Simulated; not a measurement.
# O6Cl2Co2Sr4, PBE: a self-consistent calculation at fixed positions

Program: an electronic-structure code (development build), plane waves with its own PAW datasets. The cell is disordered. It was generated, and needn't be a real material.

## Input

Lengths are in Å, energies in eV and positions fractional. Keys for the starting density, mixing and convergence are left out.

```yaml
crystal:
  lattice:
    - [6.016432, 0.007455, -0.001452]
    - [0.776468, 5.790219, 0.479656]
    - [-0.815673, -1.391636, 6.277241]
  atoms:
    - { symbol: O, position: [0.47491, 0.917701, 0.913828] }
    - { symbol: O, position: [0.592557, 0.689213, 0.295956] }
    - { symbol: O, position: [0.435022, 0.974042, 0.5751] }
    - { symbol: O, position: [0.141726, 0.528005, 0.609698] }
    - { symbol: Cl, position: [0.384847, 0.217749, 0.244993] }
    - { symbol: Cl, position: [0.42202, 0.314067, 0.58515] }
    - { symbol: Co, position: [0.847121, 0.774643, 0.137212] }
    - { symbol: Co, position: [0.165054, 0.907471, 0.724116] }
    - { symbol: Sr, position: [0.721543, 0.643012, 0.67114] }
    - { symbol: Sr, position: [0.965395, 0.206561, 0.370682] }
    - { symbol: O, position: [0.269176, 0.771837, 0.43319] }
    - { symbol: O, position: [0.14054, 0.546628, 0.292324] }
    - { symbol: Sr, position: [0.337272, 0.547782, 0.97676] }
    - { symbol: Sr, position: [0.772279, 0.168908, 0.87484] }
kpoints:
  mp_grid: { grid: [3, 3, 3], shift: [0.5, 0.5, 0.0] }
magnetization:
  spin_polarized: false
scf:
  occupations: { method: fermi_dirac }
  lower_state_search: "off"
hamiltonian:
  pseudopotentials: { kind: paw }
  xc: pbe
basis:
  ecutwfc: 420
```

## Result

- Free energy: -29978.7465 eV per cell, -2141.3390 eV per atom (its zero depends on the PAW datasets)
- Energy extrapolated to zero smearing: -29978.5232 eV per cell
- Valence electrons: 124
- k-points at the start of the run: 14
- Spin: not polarised

Electrons near each atom are the smooth valence density's integral over a sphere (radii in Å: O 0.95, Cl 1.28, Co 1.39, Sr 1.40). The spheres may overlap, only waves up to 11 Å⁻¹ are summed, and the values aren't ionic charges.

| Atom | Electrons |
|---|---|
| O 1 | 5.52 |
| O 2 | 5.46 |
| O 3 | 5.52 |
| O 4 | 5.56 |
| Cl 5 | 6.36 |
| Cl 6 | 6.57 |
| Co 7 | 16.23 |
| Co 8 | 16.52 |
| Sr 9 | 8.21 |
| Sr 10 | 8.13 |
| O 11 | 5.41 |
| O 12 | 5.48 |
| Sr 13 | 8.21 |
| Sr 14 | 8.21 |

Long-wave Fourier components of the smooth valence density, as its integral over the cell times exp(-iG·r), in electrons:

| h k l | d, Å | Re | Im |
|---|---|---|---|
| 0 0 1 | 6.370 | -5.55 | 4.61 |
| 1 0 0 | 5.927 | 1.49 | -11.1 |
| 0 1 0 | 5.756 | 6.13 | 24.2 |
| 1 0 -1 | 4.595 | -12.1 | 20.4 |
| 0 1 -1 | 4.590 | 1.70 | -6.49 |
| 1 1 0 | 4.394 | -1.34 | 4.59 |
| 1 0 1 | 4.122 | 11.1 | 11.4 |
| 0 1 1 | 4.010 | 3.91 | 18.2 |
| 1 1 -1 | 3.974 | -12.4 | -5.58 |
| 1 -1 0 | 3.907 | 2.07 | -4.92 |
| 1 -1 1 | 3.361 | 20.4 | -9.77 |
| 1 1 1 | 3.342 | 8.53 | 28.3 |
| 1 -1 -1 | 3.301 | -3.77 | 17.4 |
| 0 0 2 | 3.185 | -13.8 | -9.19 |

This state isn't known to be the ground state.
